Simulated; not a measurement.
# O4Zr2, r2SCAN: a self-consistent calculation at fixed positions

Program: an electronic-structure code (development build), plane waves with its own PAW datasets. The cell is strained, with displaced atoms. It was generated, and needn't be a real material.

## Input

Lengths are in Å, energies in eV and positions fractional. Keys for the starting density, mixing and convergence are left out.

```yaml
crystal:
  lattice:
    - [3.53388046, -0.03031883, -0.00669211]
    - [-0.03031883, 3.57581442, 0.03014023]
    - [-0.00965503, 0.04348479, 5.12410235]
  atoms:
    - { symbol: O, position: [0.0026988, 0.50339472, 0.05467078] }
    - { symbol: O, position: [0.00044352, 0.50211308, 0.54771414] }
    - { symbol: O, position: [0.50062874, 0.99966725, 0.45058638] }
    - { symbol: O, position: [0.5007952, 0.99919064, 0.95053039] }
    - { symbol: Zr, position: [0.9958745, 0.99577824, 0.00207815] }
    - { symbol: Zr, position: [0.49382913, 0.50660875, 0.49806089] }
kpoints:
  mp_grid: { grid: [5, 5, 4], shift: [0.5, 0.5, 0.0] }
magnetization:
  spin_polarized: false
scf:
  occupations: { method: methfessel_paxton, width: 0.0141 }
  lower_state_search: "off"
hamiltonian:
  pseudopotentials: { kind: paw }
  xc: r2scan
basis:
  ecutwfc: 500
```

## Result

- Free energy: -10665.3960 eV per cell, -1777.5660 eV per atom (its zero depends on the PAW datasets)
- Energy extrapolated to zero smearing: -10665.3960 eV per cell
- Valence electrons: 48
- k-points at the start of the run: 51
- Spin: not polarised

Electrons near each atom are the smooth valence density's integral over a sphere (radii in Å: O 0.95, Zr 1.40). The spheres may overlap, only waves up to 11 Å⁻¹ are summed, and the values aren't ionic charges.

| Atom | Electrons |
|---|---|
| O 1 | 6.07 |
| O 2 | 6.10 |
| O 3 | 6.07 |
| O 4 | 6.10 |
| Zr 5 | 12.12 |
| Zr 6 | 12.15 |

Long-wave Fourier components of the smooth valence density, as its integral over the cell times exp(-iG·r), in electrons:

| h k l | d, Å | Re | Im |
|---|---|---|---|
| 0 0 1 | 5.123 | -0.08 | -0.46 |
| 0 1 0 | 3.575 | 0.01 | 0.69 |
| 1 0 0 | 3.534 | 0.00 | -0.14 |
| 0 1 1 | 2.955 | 11.8 | 0.14 |
| 1 0 -1 | 2.914 | 11.4 | 0.51 |
| 0 1 -1 | 2.909 | 11.5 | -0.22 |
| 1 0 1 | 2.904 | 11.3 | 0.13 |
| 0 0 2 | 2.562 | 23.5 | -0.15 |
| 1 -1 0 | 2.535 | -6.78 | 0.39 |
| 1 1 0 | 2.492 | -6.74 | 0.46 |
| 1 -1 -1 | 2.285 | 0.06 | -0.34 |
| 1 -1 1 | 2.259 | 0.06 | -0.26 |
| 1 1 1 | 2.249 | 0.08 | 0.33 |
| 1 1 -1 | 2.233 | 0.02 | 0.25 |

This state isn't known to be the ground state.
